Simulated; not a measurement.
# Br2O2Sc2, r2SCAN: a self-consistent calculation at fixed positions

Program: an electronic-structure code (development build), plane waves with its own PAW datasets. The cell is strained, with displaced atoms. It was generated, and needn't be a real material.

## Input

Lengths are in Å, energies in eV and positions fractional. Keys for the starting density, mixing and convergence are left out.

```yaml
crystal:
  lattice:
    - [3.561939, 0.026372, 0.104673]
    - [0.029372, 3.942238, -0.11255]
    - [0.256486, -0.247626, 8.908687]
  atoms:
    - { symbol: Br, position: [0.180164, 0.262201, 0.166589] }
    - { symbol: Br, position: [0.777616, 0.749878, 0.831864] }
    - { symbol: O, position: [0.774436, 0.741942, 0.455032] }
    - { symbol: O, position: [0.25089, 0.283776, 0.539152] }
    - { symbol: Sc, position: [0.703408, 0.218167, 0.387906] }
    - { symbol: Sc, position: [0.278919, 0.748931, 0.600439] }
kpoints:
  mp_grid: { grid: [5, 5, 2], shift: [0.5, 0.0, 0.5] }
magnetization:
  spin_polarized: false
scf:
  occupations: { method: fermi_dirac }
  lower_state_search: "off"
hamiltonian:
  pseudopotentials: { kind: paw }
  xc: r2scan
basis:
  ecutwfc: 500
```

## Result

- Free energy: -11016.5331 eV per cell, -1836.0888 eV per atom (its zero depends on the PAW datasets)
- Energy extrapolated to zero smearing: -11016.5331 eV per cell
- Valence electrons: 48
- k-points at the start of the run: 25
- Spin: not polarised

Electrons near each atom are the smooth valence density's integral over a sphere (radii in Å: Br 1.40, O 0.95, Sc 1.40). The spheres may overlap, only waves up to 11 Å⁻¹ are summed, and the values aren't ionic charges.

| Atom | Electrons |
|---|---|
| Br 1 | 6.15 |
| Br 2 | 6.12 |
| O 3 | 5.77 |
| O 4 | 5.80 |
| Sc 5 | 9.83 |
| Sc 6 | 9.92 |

Long-wave Fourier components of the smooth valence density, as the integral over the cell of the density times exp(-iG·r), in electrons:

| h k l | d, Å | Re | Im |
|---|---|---|---|
| 0 0 1 | 8.886 | -20.7 | -0.72 |
| 0 0 2 | 4.443 | 8.16 | 0.59 |
| 0 1 0 | 3.937 | -0.28 | 0.27 |
| 0 1 -1 | 3.678 | 13.2 | 0.36 |
| 1 0 0 | 3.557 | -0.29 | 0.07 |
| 0 1 1 | 3.526 | -12.4 | -1.38 |
| 1 0 1 | 3.371 | 7.75 | 0.19 |
| 1 0 -1 | 3.237 | -2.22 | 1.05 |
| 0 1 -2 | 3.034 | -3.33 | -0.99 |
| 0 0 3 | 2.962 | -6.91 | 0.14 |
| 0 1 2 | 2.867 | 2.07 | 2.48 |
| 1 0 2 | 2.860 | -21.0 | -2.10 |
| 1 0 -2 | 2.700 | 17.8 | -0.39 |
| 1 1 0 | 2.662 | -2.01 | 2.64 |

This state isn't known to be the ground state.
